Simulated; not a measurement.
# F4La2B4, a composed functional: a self-consistent calculation at fixed positions

Program: an electronic-structure code (development build), plane waves with its own PAW datasets. The cell is a known structure type with other elements put in, then strained and with its atoms displaced. It was generated, and needn't be a real material.

## Input

Lengths are in Å, energies in eV and positions fractional. Keys for the starting density, mixing and convergence are left out.

```yaml
crystal:
  lattice:
    - [4.007522, 0.054252, 0.00583]
    - [0.054252, 4.05143, -0.038592]
    - [0.012087, -0.080012, 8.534225]
  atoms:
    - { symbol: F, position: [0.170776, 0.492748, 0.249867] }
    - { symbol: F, position: [0.517141, 0.815931, 0.755766] }
    - { symbol: F, position: [0.839084, 0.48509, 0.252495] }
    - { symbol: F, position: [0.487703, 0.196146, 0.746251] }
    - { symbol: La, position: [0.995638, 0.005623, 0.999292] }
    - { symbol: La, position: [0.00138, 0.004979, 0.49226] }
    - { symbol: B, position: [0.484012, 0.233437, 0.254312] }
    - { symbol: B, position: [0.224998, 0.48769, 0.75125] }
    - { symbol: B, position: [0.509509, 0.771275, 0.253574] }
    - { symbol: B, position: [0.77456, 0.484254, 0.75037] }
kpoints:
  mp_grid: { grid: [5, 5, 2], shift: [0.5, 0.5, 0.0] }
magnetization:
  spin_polarized: false
scf:
  occupations: { method: fermi_dirac }
  lower_state_search: "off"
hamiltonian:
  pseudopotentials: { kind: paw }
  xc: { exchange: r2scan, correlation: pbe }
basis:
  ecutwfc: 500
```

## Result

- Free energy: -16373.2644 eV per cell, -1637.3264 eV per atom (its zero depends on the PAW datasets)
- Energy extrapolated to zero smearing: -16373.1973 eV per cell
- Valence electrons: 62
- k-points at the start of the run: 26
- Spin: not polarised

Electrons near each atom are the smooth valence density's integral over a sphere (radii in Å: F 0.96, La 1.40, B 1.15). The spheres may overlap, only waves up to 11 Å⁻¹ are summed, and the values aren't ionic charges.

| Atom | Electrons |
|---|---|
| F 1 | 7.19 |
| F 2 | 6.90 |
| F 3 | 7.16 |
| F 4 | 6.96 |
| La 5 | 8.19 |
| La 6 | 8.20 |
| B 7 | 2.89 |
| B 8 | 3.00 |
| B 9 | 2.71 |
| B 10 | 2.93 |

Long-wave Fourier components of the smooth valence density, as its integral over the cell times exp(-iG·r), in electrons:

| h k l | d, Å | Re | Im |
|---|---|---|---|
| 0 0 1 | 8.533 | -0.11 | -0.43 |
| 0 0 2 | 4.266 | -19.4 | 1.28 |
| 0 1 0 | 4.050 | 1.25 | -1.67 |
| 1 0 0 | 4.006 | 2.83 | 0.05 |
| 0 1 -1 | 3.686 | 0.46 | -11.1 |
| 0 1 1 | 3.632 | -0.29 | 11.7 |
| 1 0 1 | 3.631 | -0.42 | -13.0 |
| 1 0 -1 | 3.622 | 0.39 | 13.3 |
| 0 1 -2 | 2.966 | 16.7 | 0.49 |
| 1 0 2 | 2.925 | 14.2 | 0.33 |
| 1 0 -2 | 2.916 | 14.5 | -0.09 |
| 0 1 2 | 2.910 | 15.2 | 1.09 |
| 1 1 0 | 2.887 | -3.23 | -0.23 |
| 0 0 3 | 2.844 | 0.21 | -0.49 |

This state isn't known to be the ground state.
